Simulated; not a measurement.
# Th2Te2, a composed functional: a self-consistent calculation at fixed positions

Program: an electronic-structure code (development build), plane waves with its own PAW datasets. The cell is strained, with displaced atoms. It was generated, and needn't be a real material.

## Input

Lengths are in Å, energies in eV and positions fractional. Keys for the starting density, mixing and convergence are left out.

```yaml
crystal:
  lattice:
    - [7.500512, 0.006017, 0.012326]
    - [0.003008, 3.781737, 0.009041]
    - [0.006163, 0.009041, 3.772505]
  atoms:
    - { symbol: Th, position: [0.008915, 0.021498, 0.038421] }
    - { symbol: Th, position: [0.473157, 0.042642, 0.998446] }
    - { symbol: Te, position: [0.240896, 0.508286, 0.512115] }
    - { symbol: Te, position: [0.761393, 0.531651, 0.493384] }
kpoints:
  mp_grid: { grid: [2, 3, 3], shift: [0, 0, 0] }
magnetization:
  spin_polarized: false
scf:
  occupations: { method: gaussian, width: 0.1227 }
hamiltonian:
  pseudopotentials: { kind: paw }
  xc:
    exchange: pbe
    correlation: pbe
    exx: { coeff: 0.184, omega: 0.244 }
basis:
  ecutwfc: 420
```

## Result

The hybrid ran on the mesh above. Its free energy and density were then corrected to a 3×5×5 mesh, by adding the change that a PBE run showed between the two meshes.

- Free energy: -40441.2622 eV per cell, -10110.3156 eV per atom (its zero depends on the PAW datasets)
- Valence electrons: 56
- k-points at the start of the run: 10
- Spin: not polarised

Electrons near each atom are the smooth valence density's integral over a sphere (radii in Å: Th 1.40, Te 1.40). The spheres may overlap, only waves up to 11 Å⁻¹ are summed, and the values aren't ionic charges.

| Atom | Electrons |
|---|---|
| Th 1 | 8.62 |
| Th 2 | 8.57 |
| Te 3 | 14.39 |
| Te 4 | 14.27 |

Long-wave Fourier components of the smooth valence density, as its integral over the cell times exp(-iG·r), in electrons:

| h k l | d, Å | Re | Im |
|---|---|---|---|
| 1 0 0 | 7.500 | 2.01 | -2.20 |
| 0 1 0 | 3.782 | -11.1 | 0.50 |
| 0 0 1 | 3.772 | -11.3 | -0.93 |
| 2 0 0 | 3.750 | -11.4 | 1.58 |
| 1 1 0 | 3.379 | -2.89 | -0.11 |
| 1 -1 0 | 3.375 | 0.68 | -1.67 |
| 1 0 1 | 3.375 | -0.21 | -2.28 |
| 1 0 -1 | 3.366 | -2.54 | 0.05 |
| 0 1 1 | 2.677 | 22.2 | -4.20 |
| 2 1 0 | 2.665 | 21.8 | -2.79 |
| 0 1 -1 | 2.664 | 22.1 | -2.27 |
| 2 0 1 | 2.664 | 21.9 | -0.55 |
| 2 -1 0 | 2.661 | 21.7 | 3.51 |
| 2 0 -1 | 2.655 | 21.7 | 1.29 |

This state isn't known to be the ground state.
